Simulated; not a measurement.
# KCd4Te3, r2SCAN: a self-consistent calculation at fixed positions

Program: an electronic-structure code (development build), plane waves with its own PAW datasets. The cell is a known structure type with other elements put in, then strained and with its atoms displaced. It was generated, and needn't be a real material.

## Input

Lengths are in Å, energies in eV and positions fractional. Keys for the starting density, mixing and convergence are left out.

```yaml
crystal:
  lattice:
    - [4.630879, -0.018745, -0.035269]
    - [-0.018745, 4.555027, -0.094483]
    - [-0.084562, -0.226537, 11.231348]
  atoms:
    - { symbol: K, position: [0.984475, 0.995811, 0.480218] }
    - { symbol: Cd, position: [0.037559, 0.474027, 0.1461] }
    - { symbol: Cd, position: [0.527014, 0.984262, 0.173295] }
    - { symbol: Cd, position: [0.990586, 0.505915, 0.834749] }
    - { symbol: Cd, position: [0.522943, 0.041455, 0.844454] }
    - { symbol: Te, position: [0.491258, 0.515767, 0.305376] }
    - { symbol: Te, position: [0.493727, 0.507737, 0.688609] }
    - { symbol: Te, position: [0.000641, 0.99036, 0.007699] }
kpoints:
  mp_grid: { grid: [4, 4, 2], shift: [0.0, 0.0, 0.5] }
magnetization:
  spin_polarized: false
scf:
  occupations: { method: fermi_dirac, width: 0.1435 }
  lower_state_search: "off"
hamiltonian:
  pseudopotentials: { kind: paw }
  xc: r2scan
basis:
  ecutwfc: 500
```

## Result

- Free energy: -55600.6957 eV per cell, -6950.0870 eV per atom (its zero depends on the PAW datasets)
- Energy extrapolated to zero smearing: -55600.5556 eV per cell
- Valence electrons: 137
- k-points at the start of the run: 16
- Spin: not polarised

Electrons near each atom are the smooth valence density's integral over a sphere (radii in Å: K 1.40, Cd 1.40, Te 1.40). The spheres may overlap, only waves up to 11 Å⁻¹ are summed, and the values aren't ionic charges.

| Atom | Electrons |
|---|---|
| K 1 | 7.80 |
| Cd 2 | 18.86 |
| Cd 3 | 18.85 |
| Cd 4 | 18.80 |
| Cd 5 | 18.78 |
| Te 6 | 14.24 |
| Te 7 | 14.18 |
| Te 8 | 14.24 |

Long-wave Fourier components of the smooth valence density, as its integral over the cell times exp(-iG·r), in electrons:

| h k l | d, Å | Re | Im |
|---|---|---|---|
| 0 0 1 | 11.223 | 37.2 | -1.78 |
| 0 0 2 | 5.612 | -29.3 | 0.00 |
| 1 0 0 | 4.630 | -6.06 | 1.71 |
| 0 1 0 | 4.552 | -6.29 | -1.94 |
| 1 0 -1 | 4.304 | 19.2 | -0.55 |
| 0 1 -1 | 4.280 | 9.64 | 0.86 |
| 1 0 1 | 4.257 | 12.3 | 1.54 |
| 0 1 1 | 4.159 | 15.3 | -6.71 |
| 0 0 3 | 3.741 | -34.1 | -2.89 |
| 0 1 -2 | 3.608 | 28.0 | -2.77 |
| 1 0 -2 | 3.599 | 39.4 | 1.11 |
| 1 0 2 | 3.545 | 30.9 | -2.09 |
| 0 1 2 | 3.466 | 30.5 | 3.81 |
| 1 -1 0 | 3.260 | -19.6 | 8.43 |

This state isn't known to be the ground state.
